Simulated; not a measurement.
# Sr2Zn4, BLYP: a self-consistent calculation at fixed positions

Program: an electronic-structure code (development build), plane waves with its own PAW datasets. The cell is strained, with displaced atoms. It was generated, and needn't be a real material.

## Input

Lengths are in Å, energies in eV and positions fractional. Keys for the starting density, mixing and convergence are left out.

```yaml
crystal:
  lattice:
    - [-2.450564, 3.945509, 3.94775]
    - [4.852108, 0.004713, -0.034656]
    - [2.458252, 4.013854, -4.011179]
  atoms:
    - { symbol: Sr, position: [0.281055, 0.033972, 0.215098] }
    - { symbol: Sr, position: [0.679651, 0.961197, 0.796781] }
    - { symbol: Zn, position: [0.271158, 0.342403, 0.604604] }
    - { symbol: Zn, position: [0.859935, 0.310758, 0.227503] }
    - { symbol: Zn, position: [0.735888, 0.681811, 0.408936] }
    - { symbol: Zn, position: [0.111099, 0.640334, 0.785089] }
kpoints:
  mp_grid: { grid: [3, 5, 3], shift: [0.0, 0.5, 0.5] }
magnetization:
  spin_polarized: false
scf:
  occupations: { method: gaussian, width: 0.0187 }
  lower_state_search: "off"
hamiltonian:
  pseudopotentials: { kind: paw }
  xc: blyp
basis:
  ecutwfc: 420
```

## Result

- Free energy: -20429.0305 eV per cell, -3404.8384 eV per atom (its zero depends on the PAW datasets)
- Energy extrapolated to zero smearing: -20429.0299 eV per cell
- Valence electrons: 68
- k-points at the start of the run: 23
- Spin: not polarised

Electrons near each atom are the smooth valence density's integral over a sphere (radii in Å: Sr 1.40, Zn 1.40). The spheres may overlap, only waves up to 11 Å⁻¹ are summed, and the values aren't ionic charges.

| Atom | Electrons |
|---|---|
| Sr 1 | 8.04 |
| Sr 2 | 8.02 |
| Zn 3 | 11.15 |
| Zn 4 | 11.17 |
| Zn 5 | 11.17 |
| Zn 6 | 11.17 |

Long-wave Fourier components of the smooth valence density, as its integral over the cell times exp(-iG·r), in electrons:

| h k l | d, Å | Re | Im |
|---|---|---|---|
| 0 0 1 | 5.660 | -9.84 | 0.45 |
| 1 0 0 | 5.571 | 7.98 | 0.84 |
| 1 -1 -1 | 4.164 | -6.87 | 0.92 |
| 0 1 1 | 4.146 | -0.41 | -4.21 |
| 1 -1 0 | 4.139 | -2.03 | 2.04 |
| 0 1 0 | 4.112 | -7.19 | -0.63 |
| 1 0 1 | 3.979 | 16.7 | -1.06 |
| 1 0 -1 | 3.962 | -10.2 | 0.01 |
| 1 -1 -2 | 2.894 | 17.6 | 1.02 |
| 0 1 2 | 2.891 | -21.7 | 3.32 |
| 1 -1 1 | 2.869 | -23.6 | -0.90 |
| 2 -1 -1 | 2.868 | -12.2 | -1.98 |
| 2 -1 0 | 2.863 | -17.2 | -2.08 |
| 0 1 -1 | 2.857 | 14.4 | 2.66 |

This state isn't known to be the ground state.
